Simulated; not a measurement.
# SbSe4Na2Hf, r2SCAN: a self-consistent calculation at fixed positions

Program: an electronic-structure code (development build), plane waves with its own PAW datasets. The cell is a crystal's, with a point defect. It was generated, and needn't be a real material.

## Input

Lengths are in Å, energies in eV and positions fractional. Keys for the starting density, mixing and convergence are left out.

```yaml
crystal:
  lattice:
    - [-3.75145, 3.719021, 3.731492]
    - [3.739062, -3.755804, 3.755887]
    - [3.773655, 3.778009, -3.768275]
  atoms:
    - { symbol: Sb, position: [0.030673, 0.059448, 0.006459] }
    - { symbol: Se, position: [0.453714, 0.391676, 0.380087] }
    - { symbol: Se, position: [0.62991, 0.01058, 0.957009] }
    - { symbol: Se, position: [0.929253, 0.979446, 0.608684] }
    - { symbol: Se, position: [0.967288, 0.567259, 0.01455] }
    - { symbol: Na, position: [0.991057, 0.483102, 0.509987] }
    - { symbol: Na, position: [0.50781, 0.996208, 0.489268] }
    - { symbol: Hf, position: [0.480674, 0.500834, 0.981734] }
kpoints:
  mp_grid: { grid: [4, 4, 4], shift: [0.5, 0.0, 0.0] }
magnetization:
  spin_polarized: false
scf:
  occupations: { method: fermi_dirac }
  lower_state_search: "off"
hamiltonian:
  pseudopotentials: { kind: paw }
  xc: r2scan
basis:
  ecutwfc: 500
```

## Result

- Free energy: -47123.6867 eV per cell, -5890.4608 eV per atom (its zero depends on the PAW datasets)
- Energy extrapolated to zero smearing: -47123.6130 eV per cell
- Valence electrons: 123
- k-points at the start of the run: 32
- Spin: not polarised

Electrons near each atom are the smooth valence density's integral over a sphere (radii in Å: Sb 1.40, Se 1.40, Na 1.40, Hf 1.40). The spheres may overlap, only waves up to 11 Å⁻¹ are summed, and the values aren't ionic charges.

| Atom | Electrons |
|---|---|
| Sb 1 | 13.37 |
| Se 2 | 15.08 |
| Se 3 | 15.11 |
| Se 4 | 15.23 |
| Se 5 | 14.93 |
| Na 6 | 8.19 |
| Na 7 | 8.29 |
| Hf 8 | 23.51 |

Long-wave Fourier components of the smooth valence density, as its integral over the cell times exp(-iG·r), in electrons:

| h k l | d, Å | Re | Im |
|---|---|---|---|
| 0 1 -1 | 5.324 | -6.34 | -10.9 |
| 0 0 1 | 5.322 | 24.9 | 3.69 |
| 1 0 -1 | 5.312 | 3.36 | -6.25 |
| 0 1 0 | 5.295 | -6.54 | -7.11 |
| 1 -1 0 | 5.291 | 22.9 | 6.23 |
| 1 0 0 | 5.272 | -6.66 | 10.9 |
| 1 -1 -1 | 3.756 | 16.3 | 4.77 |
| 1 -1 1 | 3.748 | -1.33 | 4.61 |
| 1 1 -1 | 3.744 | 9.30 | -5.72 |
| 0 1 -2 | 3.079 | -16.6 | 14.9 |
| 1 0 -2 | 3.079 | -7.08 | 39.6 |
| 1 1 -2 | 3.075 | 5.16 | 9.02 |
| 1 -2 1 | 3.063 | -12.0 | 16.8 |
| 0 2 -1 | 3.063 | 13.7 | -36.7 |

This state isn't known to be the ground state.
